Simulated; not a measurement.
# LiCN5B3Eu4, PBE +U: a self-consistent calculation at fixed positions

Program: an electronic-structure code (development build), plane waves with its own PAW datasets. The cell is a crystal's, with a point defect. It was generated, and needn't be a real material.

## Input

Lengths are in Å, energies in eV and positions fractional. Keys for the starting density, mixing and convergence are left out.

```yaml
crystal:
  lattice:
    - [-3.711585, 3.669013, 3.740821]
    - [3.746256, -3.724538, 3.831017]
    - [3.7404, 3.753352, -3.796345]
  atoms:
    - { symbol: Li, position: [0.987051, 0.005343, 0.997435] }
    - { symbol: C, position: [0.049194, 0.333915, 0.350439] }
    - { symbol: "N", position: [0.277351, 0.972377, 0.295143] }
    - { symbol: "N", position: [0.00125, 0.704134, 0.69451] }
    - { symbol: "N", position: [0.689112, 0.992665, 0.727949] }
    - { symbol: "N", position: [0.319528, 0.303104, 0.969028] }
    - { symbol: "N", position: [0.686717, 0.681797, 0.01872] }
    - { symbol: B, position: [0.969818, 0.464591, 0.463061] }
    - { symbol: B, position: [0.475301, 0.977626, 0.477921] }
    - { symbol: B, position: [0.487248, 0.532247, 0.984957] }
    - { symbol: Eu, position: [0.502172, 0.485965, 0.502151], spin: 7.0 }
    - { symbol: Eu, position: [0.545467, 0.054595, 0.047291], spin: 7.0 }
    - { symbol: Eu, position: [0.988962, 0.013943, 0.500326], spin: 7.0 }
    - { symbol: Eu, position: [0.980429, 0.473972, 0.01503], spin: 7.0 }
kpoints:
  mp_grid: { grid: [4, 4, 4], shift: [0.0, 0.0, 0.5] }
magnetization:
  spin_polarized: true
scf:
  occupations: { method: fermi_dirac }
hamiltonian:
  pseudopotentials: { kind: paw }
  xc: pbe
  hubbard:
    sites: [{ species: Eu, l: f, u_eff: 5.74 }]
    projectors: all-electron-ortho-atomic
basis:
  ecutwfc: 420
```

## Result

- Free energy: -37914.5661 eV per cell, -2708.1833 eV per atom (its zero depends on the PAW datasets)
- Energy extrapolated to zero smearing: -37914.5051 eV per cell
- Valence electrons: 109
- k-points at the start of the run: 32
- Spin: collinear
- Total spin moment of the cell: about 27.1 μB

Electrons near each atom are the smooth valence density's integral over a sphere (radii in Å: Li 1.40, C 1.06, N 1.02, B 1.15, Eu 1.40). The spheres may overlap, only waves up to 11 Å⁻¹ are summed, and the values aren't ionic charges. The spin moments are the program's own, from other spheres that don't overlap.

| Atom | Electrons | Spin moment, μB |
|---|---|---|
| Li 1 | 2.98 | 0.00 |
| C 2 | 4.23 | -0.06 |
| N 3 | 4.96 | -0.03 |
| N 4 | 4.67 | -0.23 |
| N 5 | 4.76 | -0.06 |
| N 6 | 4.90 | -0.05 |
| N 7 | 5.22 | -0.02 |
| B 8 | 3.75 | 0.00 |
| B 9 | 3.40 | 0.00 |
| B 10 | 4.42 | 0.00 |
| Eu 11 | 14.86 | 6.61 |
| Eu 12 | 14.91 | 6.67 |
| Eu 13 | 14.85 | 6.61 |
| Eu 14 | 14.88 | 6.71 |

Long-wave Fourier components of the smooth valence density, as its integral over the cell times exp(-iG·r), in electrons:

| h k l | d, Å | Re | Im |
|---|---|---|---|
| 0 1 0 | 5.348 | 2.19 | -7.02 |
| 0 1 -1 | 5.340 | 1.90 | -1.52 |
| 1 0 -1 | 5.299 | 1.13 | 3.19 |
| 0 0 1 | 5.291 | 3.15 | -3.76 |
| 1 0 0 | 5.261 | 2.58 | 5.47 |
| 1 -1 0 | 5.250 | 3.88 | 0.02 |
| 1 1 -1 | 3.785 | -27.7 | 0.39 |
| 1 -1 -1 | 3.743 | -27.4 | -5.81 |
| 1 -1 1 | 3.711 | -30.3 | 4.61 |
| 0 2 -1 | 3.096 | -9.51 | -1.04 |
| 1 1 -2 | 3.085 | -5.64 | -4.91 |
| 1 1 0 | 3.073 | -6.54 | 3.73 |
| 0 1 1 | 3.067 | -8.02 | -4.52 |
| 1 -2 0 | 3.066 | -8.96 | -1.45 |

This state isn't known to be the ground state.
